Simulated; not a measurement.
# TmBr3Cs, PBE +U: a self-consistent calculation at fixed positions

Program: an electronic-structure code (development build), plane waves with its own PAW datasets. The cell is a known structure type with other elements put in, at an estimated volume. It was generated, and needn't be a real material.

## Input

Lengths are in Å, energies in eV and positions fractional. Keys for the starting density, mixing and convergence are left out.

```yaml
crystal:
  lattice:
    - [5.79101915, 0.0, 0.0]
    - [0.0, 5.79101915, 0.0]
    - [0.0, 0.0, 5.79101915]
  atoms:
    - { symbol: Tm, position: [0.0, 0.0, 0.0], spin: 1.0 }
    - { symbol: Br, position: [0.5, 0.0, 0.0] }
    - { symbol: Br, position: [0.0, 0.5, 0.0] }
    - { symbol: Br, position: [0.0, 0.0, 0.5] }
    - { symbol: Cs, position: [0.5, 0.5, 0.5] }
kpoints:
  mp_grid: { grid: [3, 3, 3], shift: [0.5, 0.5, 0.5] }
magnetization:
  spin_polarized: true
scf:
  occupations: { method: fermi_dirac }
hamiltonian:
  pseudopotentials: { kind: paw }
  xc: pbe
  hubbard:
    projectors: all-electron-ortho-atomic
    sites: [{ species: Tm, l: f, u_eff: 3.12 }]
basis:
  ecutwfc: 420
```

## Result

- Free energy: -26941.2710 eV per cell, -5388.2542 eV per atom (its zero depends on the PAW datasets)
- Energy extrapolated to zero smearing: -26941.2709 eV per cell
- Valence electrons: 53
- k-points at the start of the run: 14 (the crystal's symmetry wasn't imposed)
- Spin: collinear
- Total spin moment of the cell: about 1.0 μB

Electrons near each atom are the smooth valence density's integral over a sphere (radii in Å: Tm 1.40, Br 1.40, Cs 1.40). The spheres may overlap, only waves up to 11 Å⁻¹ are summed, and the values aren't ionic charges. The spin moments are the program's own, from other spheres that don't overlap.

| Atom | Electrons | Spin moment, μB |
|---|---|---|
| Tm 1 | 20.92 | 1.00 |
| Br 2 | 6.11 | 0.00 |
| Br 3 | 6.11 | 0.00 |
| Br 4 | 6.11 | 0.00 |
| Cs 5 | 6.65 | 0.00 |

Eigenvalues of the Hubbard occupation matrices (spin up; spin down):

- Tm 1 4f: 1.00 1.00 1.00 1.00 1.00 1.00 1.00; 0.00 0.99 0.99 1.00 1.00 1.00 1.00

Long-wave Fourier components of the smooth valence density, as its integral over the cell times exp(-iG·r), in electrons:

| h k l | d, Å | Re | Im |
|---|---|---|---|
| 0 0 1 | 5.791 | 19.5 | 0.00 |
| 0 1 0 | 5.791 | 19.5 | 0.00 |
| 1 0 0 | 5.791 | 19.5 | 0.00 |
| 0 1 1 | 4.095 | 18.6 | 0.00 |
| 0 1 -1 | 4.095 | 18.6 | 0.00 |
| 1 0 1 | 4.095 | 18.6 | 0.00 |
| 1 0 -1 | 4.095 | 18.6 | 0.00 |
| 1 1 0 | 4.095 | 18.6 | 0.00 |
| 1 -1 0 | 4.095 | 18.6 | 0.00 |
| 1 1 1 | 3.343 | 2.77 | 0.00 |
| 1 1 -1 | 3.343 | 2.77 | 0.00 |
| 1 -1 1 | 3.343 | 2.77 | 0.00 |
| 1 -1 -1 | 3.343 | 2.77 | 0.00 |
| 0 0 2 | 2.896 | 26.5 | 0.00 |

This state isn't known to be the ground state. An open f shell has many self-consistent states, and a run often ends in a higher one.
